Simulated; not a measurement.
# PrNi, PBE: a self-consistent calculation at fixed positions

Program: an electronic-structure code (development build), plane waves with its own PAW datasets. The cell is a known structure type with other elements put in, then strained and with its atoms displaced. It was generated, and needn't be a real material.

## Input

Lengths are in Å, energies in eV and positions fractional. Keys for the starting density, mixing and convergence are left out.

```yaml
crystal:
  lattice:
    - [3.463407, -0.001511, -0.006878]
    - [-0.001511, 3.47508, 0.021055]
    - [-0.006878, 0.021055, 3.478578]
  atoms:
    - { symbol: Pr, position: [0.561932, 0.50287, 0.589642] }
    - { symbol: Ni, position: [0.029922, 0.029412, 0.01455] }
kpoints:
  mp_grid: { grid: [5, 5, 5], shift: [0.0, 0.5, 0.5] }
magnetization:
  spin_polarized: false
scf:
  occupations: { method: fermi_dirac }
  lower_state_search: "off"
hamiltonian:
  pseudopotentials: { kind: paw }
  xc: pbe
basis:
  ecutwfc: 420
```

## Result

- Free energy: -12774.3131 eV per cell, -6387.1565 eV per atom (its zero depends on the PAW datasets)
- Energy extrapolated to zero smearing: -12774.1219 eV per cell
- Valence electrons: 31
- k-points at the start of the run: 63
- Spin: not polarised

Electrons near each atom are the smooth valence density's integral over a sphere (radii in Å: Pr 1.40, Ni 1.38). The spheres may overlap, only waves up to 11 Å⁻¹ are summed, and the values aren't ionic charges.

| Atom | Electrons |
|---|---|
| Pr 1 | 10.54 |
| Ni 2 | 17.51 |

Long-wave Fourier components of the smooth valence density, as its integral over the cell times exp(-iG·r), in electrons:

| h k l | d, Å | Re | Im |
|---|---|---|---|
| 0 0 1 | 3.478 | 8.80 | 2.32 |
| 0 1 0 | 3.475 | 7.57 | -2.57 |
| 1 0 0 | 3.463 | 8.08 | -0.15 |
| 0 1 1 | 2.473 | 15.1 | -5.54 |
| 1 0 -1 | 2.459 | 16.0 | -0.49 |
| 1 -1 0 | 2.454 | 15.8 | -1.46 |
| 1 1 0 | 2.452 | 14.9 | -5.99 |
| 1 0 1 | 2.449 | 13.9 | -6.54 |
| 0 1 -1 | 2.444 | 15.4 | 0.89 |
| 1 -1 -1 | 2.016 | 7.95 | 0.44 |
| 1 1 1 | 2.010 | 7.93 | -2.60 |
| 1 1 -1 | 1.999 | 7.56 | -3.28 |
| 1 -1 1 | 1.995 | 8.88 | 1.01 |
| 0 0 2 | 1.739 | 9.64 | -2.90 |

This state isn't known to be the ground state.
